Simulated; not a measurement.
# FeAlF5, r2SCAN: a self-consistent calculation at fixed positions

Program: an electronic-structure code (development build), plane waves with its own PAW datasets. The cell is strained, with displaced atoms. It was generated, and needn't be a real material.

## Input

Lengths are in Å, energies in eV and positions fractional. Keys for the starting density, mixing and convergence are left out.

```yaml
crystal:
  lattice:
    - [-0.037411, -0.020593, 3.656028]
    - [3.766551, -3.282321, 1.806905]
    - [3.754331, 3.222881, -1.885031]
  atoms:
    - { symbol: Fe, position: [0.993658, 0.020994, 0.023858] }
    - { symbol: Al, position: [0.010621, 0.508, 0.490169] }
    - { symbol: F, position: [0.005713, 0.742184, 0.724606] }
    - { symbol: F, position: [0.020629, 0.25859, 0.260429] }
    - { symbol: F, position: [0.460945, 0.517073, 0.47228] }
    - { symbol: F, position: [0.726884, 0.784869, 0.201679] }
    - { symbol: F, position: [0.331427, 0.21647, 0.774674] }
kpoints:
  mp_grid: { grid: [6, 4, 4], shift: [0.5, 0.5, 0.5] }
magnetization:
  spin_polarized: true
scf:
  occupations: { method: fermi_dirac, width: 0.0942 }
hamiltonian:
  pseudopotentials: { kind: paw }
  xc: r2scan
basis:
  ecutwfc: 500
```

## Result

- Free energy: -9082.2953 eV per cell, -1297.4708 eV per atom (its zero depends on the PAW datasets)
- Energy extrapolated to zero smearing: -9082.2951 eV per cell
- Valence electrons: 54
- k-points at the start of the run: 48
- Spin: collinear
- Total spin moment of the cell: about 4.0 μB

Electrons near each atom are the smooth valence density's integral over a sphere (radii in Å: Fe 1.40, Al 1.40, F 0.96). The spheres may overlap, only waves up to 11 Å⁻¹ are summed, and the values aren't ionic charges. The spin moments are the program's own, from other spheres that don't overlap.

| Atom | Electrons | Spin moment, μB |
|---|---|---|
| Fe 1 | 15.28 | 3.23 |
| Al 2 | 4.58 | 0.00 |
| F 3 | 6.79 | 0.02 |
| F 4 | 6.85 | 0.08 |
| F 5 | 6.85 | 0.00 |
| F 6 | 6.78 | 0.04 |
| F 7 | 6.77 | 0.04 |

Long-wave Fourier components of the smooth valence density, as its integral over the cell times exp(-iG·r), in electrons:

| h k l | d, Å | Re | Im |
|---|---|---|---|
| 0 1 0 | 4.949 | 7.77 | -0.97 |
| 0 0 1 | 4.872 | 7.17 | -3.00 |
| 0 1 1 | 3.760 | 18.9 | -2.78 |
| 1 0 -1 | 3.314 | 4.95 | 5.78 |
| 1 1 0 | 3.261 | 4.52 | 2.08 |
| 0 1 -1 | 3.242 | 18.7 | -1.20 |
| 1 1 -1 | 3.200 | 16.4 | -0.41 |
| 1 0 0 | 3.169 | 14.1 | -1.26 |
| 0 2 0 | 2.474 | -4.02 | -3.59 |
| 1 -1 -1 | 2.454 | -7.65 | 4.29 |
| 1 0 -2 | 2.449 | -5.88 | 5.91 |
| 0 0 2 | 2.436 | -3.78 | -3.48 |
| 1 2 0 | 2.424 | -5.44 | -1.46 |
| 1 1 1 | 2.393 | -7.35 | -3.21 |

This state isn't known to be the ground state.
